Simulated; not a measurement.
# CrPt3, a composed functional: a self-consistent calculation at fixed positions

Program: an electronic-structure code (development build), plane waves with its own PAW datasets. The cell is a crystal's, with a point defect. It was generated, and needn't be a real material.

## Input

Lengths are in Å, energies in eV and positions fractional. Keys for the starting density, mixing and convergence are left out.

```yaml
crystal:
  lattice:
    - [3.938116, 0.0061, -0.004591]
    - [0.0061, 3.890704, -0.016374]
    - [-0.004591, -0.016374, 3.922955]
  atoms:
    - { symbol: Cr, position: [0.02457, 0.505129, 0.499026] }
    - { symbol: Pt, position: [0.421745, 0.981737, 0.515746] }
    - { symbol: Pt, position: [0.545968, 0.53091, 0.95555] }
    - { symbol: Pt, position: [0.956094, 0.952109, 0.951435] }
kpoints:
  mp_grid: { grid: [5, 5, 5], shift: [0.5, 0.5, 0.5] }
magnetization:
  spin_polarized: false
scf:
  occupations: { method: fermi_dirac }
  lower_state_search: "off"
hamiltonian:
  pseudopotentials: { kind: paw }
  xc: { exchange: r2scan, correlation: pbe }
basis:
  ecutwfc: 500
```

## Result

- Free energy: -40985.0834 eV per cell, -10246.2709 eV per atom (its zero depends on the PAW datasets)
- Energy extrapolated to zero smearing: -40984.9781 eV per cell
- Valence electrons: 68
- k-points at the start of the run: 63
- Spin: not polarised

Electrons near each atom are the smooth valence density's integral over a sphere (radii in Å: Cr 1.40, Pt 1.40). The spheres may overlap, only waves up to 11 Å⁻¹ are summed, and the values aren't ionic charges.

| Atom | Electrons |
|---|---|
| Cr 1 | 13.51 |
| Pt 2 | 17.27 |
| Pt 3 | 17.35 |
| Pt 4 | 17.38 |

Long-wave Fourier components of the smooth valence density, as the integral over the cell of the density times exp(-iG·r), in electrons:

| h k l | d, Å | Re | Im |
|---|---|---|---|
| 1 0 0 | 3.938 | -0.91 | -0.57 |
| 0 0 1 | 3.923 | 1.34 | 8.90 |
| 0 1 0 | 3.891 | 1.95 | 8.33 |
| 1 0 -1 | 2.783 | 1.23 | 12.2 |
| 1 0 1 | 2.776 | -1.12 | 10.9 |
| 0 1 -1 | 2.774 | 0.10 | 2.09 |
| 1 1 0 | 2.772 | 0.42 | -3.26 |
| 1 -1 0 | 2.763 | 1.94 | -3.87 |
| 0 1 1 | 2.751 | -2.94 | 4.41 |
| 1 1 -1 | 2.272 | 26.4 | 0.34 |
| 1 -1 1 | 2.264 | 29.9 | 4.84 |
| 1 1 1 | 2.256 | 26.5 | 6.82 |
| 1 -1 -1 | 2.255 | 28.7 | -2.73 |
| 2 0 0 | 1.969 | 20.0 | 3.05 |

This state isn't known to be the ground state. Spin polarisation was switched off, and a magnetic state may lie much lower.
